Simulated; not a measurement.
# Li8Zn4B4, r2SCAN: a self-consistent calculation at fixed positions

Program: an electronic-structure code (development build), plane waves with its own PAW datasets. The cell is a known structure type with other elements put in, at an estimated volume. It was generated, and needn't be a real material.

## Input

Lengths are in Å, energies in eV and positions fractional. Keys for the starting density, mixing and convergence are left out.

```yaml
crystal:
  lattice:
    - [4.053748, 0.0, 0.0]
    - [-2.026874, 3.510649, 0.0]
    - [0.0, 0.0, 15.699565]
  atoms:
    - { symbol: Li, position: [0.3333, 0.6667, 0.042] }
    - { symbol: Li, position: [0.6667, 0.3333, 0.958] }
    - { symbol: Zn, position: [0.0, 0.0, 0.385] }
    - { symbol: Zn, position: [0.0, 0.0, 0.615] }
    - { symbol: Li, position: [0.3333, 0.6667, 0.542] }
    - { symbol: Li, position: [0.6667, 0.3333, 0.458] }
    - { symbol: Zn, position: [0.0, 0.0, 0.135] }
    - { symbol: Zn, position: [0.0, 0.0, 0.865] }
    - { symbol: B, position: [0.3333, 0.6667, 0.875] }
    - { symbol: B, position: [0.6667, 0.3333, 0.125] }
    - { symbol: Li, position: [0.3333, 0.6667, 0.708] }
    - { symbol: Li, position: [0.6667, 0.3333, 0.292] }
    - { symbol: Li, position: [0.3333, 0.6667, 0.208] }
    - { symbol: Li, position: [0.6667, 0.3333, 0.792] }
    - { symbol: B, position: [0.3333, 0.6667, 0.375] }
    - { symbol: B, position: [0.6667, 0.3333, 0.625] }
kpoints:
  mp_grid: { grid: [5, 5, 2], shift: [0.0, 0.0, 0.0] }
magnetization:
  spin_polarized: false
scf:
  occupations: { method: gaussian, width: 0.1487 }
  lower_state_search: "off"
hamiltonian:
  pseudopotentials: { kind: paw }
  xc: r2scan
basis:
  ecutwfc: 500
```

## Result

- Free energy: -15567.2569 eV per cell, -972.9536 eV per atom (its zero depends on the PAW datasets)
- Energy extrapolated to zero smearing: -15567.2126 eV per cell
- Valence electrons: 84
- k-points at the start of the run: 18
- Spin: not polarised

Electrons near each atom are the smooth valence density's integral over a sphere (radii in Å: Li 1.40, Zn 1.40, B 1.15). The spheres may overlap, only waves up to 11 Å⁻¹ are summed, and the values aren't ionic charges.

| Atom | Electrons |
|---|---|
| Li 1 | 2.69 |
| Li 2 | 2.69 |
| Zn 3 | 11.26 |
| Zn 4 | 11.26 |
| Li 5 | 2.79 |
| Li 6 | 2.79 |
| Zn 7 | 11.26 |
| Zn 8 | 11.26 |
| B 9 | 2.42 |
| B 10 | 2.42 |
| Li 11 | 2.68 |
| Li 12 | 2.68 |
| Li 13 | 2.80 |
| Li 14 | 2.80 |
| B 15 | 2.38 |
| B 16 | 2.38 |

Long-wave Fourier components of the smooth valence density, as its integral over the cell times exp(-iG·r), in electrons:

| h k l | d, Å | Re | Im |
|---|---|---|---|
| 0 0 1 | 15.700 | -2.10 | 0.00 |
| 0 0 3 | 5.233 | -5.59 | 0.00 |
| 0 0 4 | 3.925 | -36.6 | 0.00 |
| 0 1 0 | 3.511 | 25.0 | 0.00 |
| 1 0 0 | 3.511 | 25.0 | 0.00 |
| 1 -1 0 | 3.511 | 25.0 | 0.00 |
| 0 1 1 | 3.426 | -1.61 | 0.00 |
| 0 1 -1 | 3.426 | -1.60 | 0.00 |
| 1 0 1 | 3.426 | -1.60 | 0.00 |
| 1 0 -1 | 3.426 | -1.61 | 0.00 |
| 1 -1 1 | 3.426 | -1.61 | 0.00 |
| 1 -1 -1 | 3.426 | -1.60 | 0.00 |
| 0 1 2 | 3.205 | 1.49 | 0.00 |
| 0 1 -2 | 3.205 | -1.49 | 0.00 |

This state isn't known to be the ground state.
